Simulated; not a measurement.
# Nd4Cl4O8H8, PBE +U: a self-consistent calculation at fixed positions

Program: an electronic-structure code (development build), plane waves with its own PAW datasets. The cell is a known structure type with other elements put in, at an estimated volume. It was generated, and needn't be a real material.

## Input

Lengths are in Å, energies in eV and positions fractional. Keys for the starting density, mixing and convergence are left out.

```yaml
crystal:
  lattice:
    - [3.712912, 0.0, 6.298265]
    - [0.0, 3.78649, 0.0]
    - [8.69946, 0.0, -6.298265]
  atoms:
    - { symbol: Nd, position: [0.21586, 0.25, 0.08823], spin: 3.0 }
    - { symbol: Nd, position: [0.71586, 0.25, 0.58823], spin: 3.0 }
    - { symbol: Nd, position: [0.28414, 0.75, 0.41177], spin: 3.0 }
    - { symbol: Nd, position: [0.78414, 0.75, 0.91177], spin: 3.0 }
    - { symbol: Cl, position: [0.3416, 0.75, 0.9041] }
    - { symbol: Cl, position: [0.8416, 0.75, 0.4041] }
    - { symbol: Cl, position: [0.1584, 0.25, 0.5959] }
    - { symbol: Cl, position: [0.6584, 0.25, 0.0959] }
    - { symbol: O, position: [0.0084, 0.75, 0.0909] }
    - { symbol: O, position: [0.5084, 0.75, 0.5909] }
    - { symbol: O, position: [0.4916, 0.25, 0.4091] }
    - { symbol: O, position: [0.9916, 0.25, 0.9091] }
    - { symbol: H, position: [0.44655, 0.75, 0.66895] }
    - { symbol: H, position: [0.94655, 0.75, 0.16895] }
    - { symbol: H, position: [0.05345, 0.25, 0.83105] }
    - { symbol: H, position: [0.55345, 0.25, 0.33105] }
    - { symbol: O, position: [0.3641, 0.75, 0.2022] }
    - { symbol: O, position: [0.8641, 0.75, 0.7022] }
    - { symbol: O, position: [0.1359, 0.25, 0.2978] }
    - { symbol: O, position: [0.6359, 0.25, 0.7978] }
    - { symbol: H, position: [0.49875, 0.75, 0.19835] }
    - { symbol: H, position: [0.99875, 0.75, 0.69835] }
    - { symbol: H, position: [0.00125, 0.25, 0.30165] }
    - { symbol: H, position: [0.50125, 0.25, 0.80165] }
kpoints:
  mp_grid: { grid: [3, 5, 2], shift: [0.5, 0.5, 0.5] }
magnetization:
  spin_polarized: true
scf:
  occupations: { method: fermi_dirac, width: 0.0164 }
hamiltonian:
  pseudopotentials: { kind: paw }
  xc: pbe
  hubbard:
    sites: [{ species: Nd, l: f, u_eff: 5.09 }]
    projectors: all-electron-ortho-atomic
basis:
  ecutwfc: 420
```

## Result

- Free energy: -38334.9347 eV per cell, -1597.2889 eV per atom (its zero depends on the PAW datasets)
- Energy extrapolated to zero smearing: -38334.9347 eV per cell
- Valence electrons: 140
- k-points at the start of the run: 15 (the crystal's symmetry wasn't imposed)
- Spin: collinear
- Total spin moment of the cell: about 12.0 μB

Electrons near each atom are the smooth valence density's integral over a sphere (radii in Å: Nd 1.40, Cl 1.28, O 0.95, H 0.66). The spheres may overlap, only waves up to 11 Å⁻¹ are summed, and the values aren't ionic charges. The spin moments are the program's own, from other spheres that don't overlap.

| Atom | Electrons | Spin moment, μB |
|---|---|---|
| Nd 1 | 11.45 | 2.89 |
| Nd 2 | 11.45 | 2.89 |
| Nd 3 | 11.45 | 2.89 |
| Nd 4 | 11.45 | 2.89 |
| Cl 5 | 6.26 | -0.01 |
| Cl 6 | 6.26 | -0.01 |
| Cl 7 | 6.26 | -0.01 |
| Cl 8 | 6.26 | -0.01 |
| O 9 | 5.88 | -0.01 |
| O 10 | 5.88 | -0.01 |
| O 11 | 5.88 | -0.01 |
| O 12 | 5.88 | -0.01 |
| H 13 | 1.00 | 0.00 |
| H 14 | 1.00 | 0.00 |
| H 15 | 1.00 | 0.00 |
| H 16 | 1.00 | 0.00 |
| O 17 | 5.88 | -0.01 |
| O 18 | 5.88 | -0.01 |
| O 19 | 5.88 | -0.01 |
| O 20 | 5.88 | -0.01 |
| H 21 | 1.00 | 0.00 |
| H 22 | 1.00 | 0.00 |
| H 23 | 1.00 | 0.00 |
| H 24 | 1.00 | 0.00 |

Long-wave Fourier components of the smooth valence density, as its integral over the cell times exp(-iG·r), in electrons:

| h k l | d, Å | Re | Im |
|---|---|---|---|
| 1 0 -1 | 6.298 | 40.4 | 0.00 |
| 1 0 1 | 5.771 | -14.9 | 0.00 |
| 0 0 2 | 5.346 | 13.8 | 0.00 |
| 2 0 0 | 3.639 | -15.0 | 0.00 |
| 1 0 -3 | 3.327 | 15.7 | 0.00 |
| 1 1 -1 | 3.245 | -7.76 | 0.00 |
| 1 -1 -1 | 3.245 | 7.76 | 0.00 |
| 1 1 1 | 3.166 | -8.20 | 0.00 |
| 1 -1 1 | 3.166 | 8.20 | 0.00 |
| 2 0 -2 | 3.149 | 7.34 | 0.00 |
| 0 1 2 | 3.090 | -7.58 | 0.00 |
| 0 1 -2 | 3.090 | 7.58 | 0.00 |
| 1 0 3 | 3.089 | 1.42 | 0.00 |
| 2 0 2 | 2.885 | -16.3 | 0.00 |

This state isn't known to be the ground state. An open f shell has many self-consistent states, and a run often ends in a higher one.
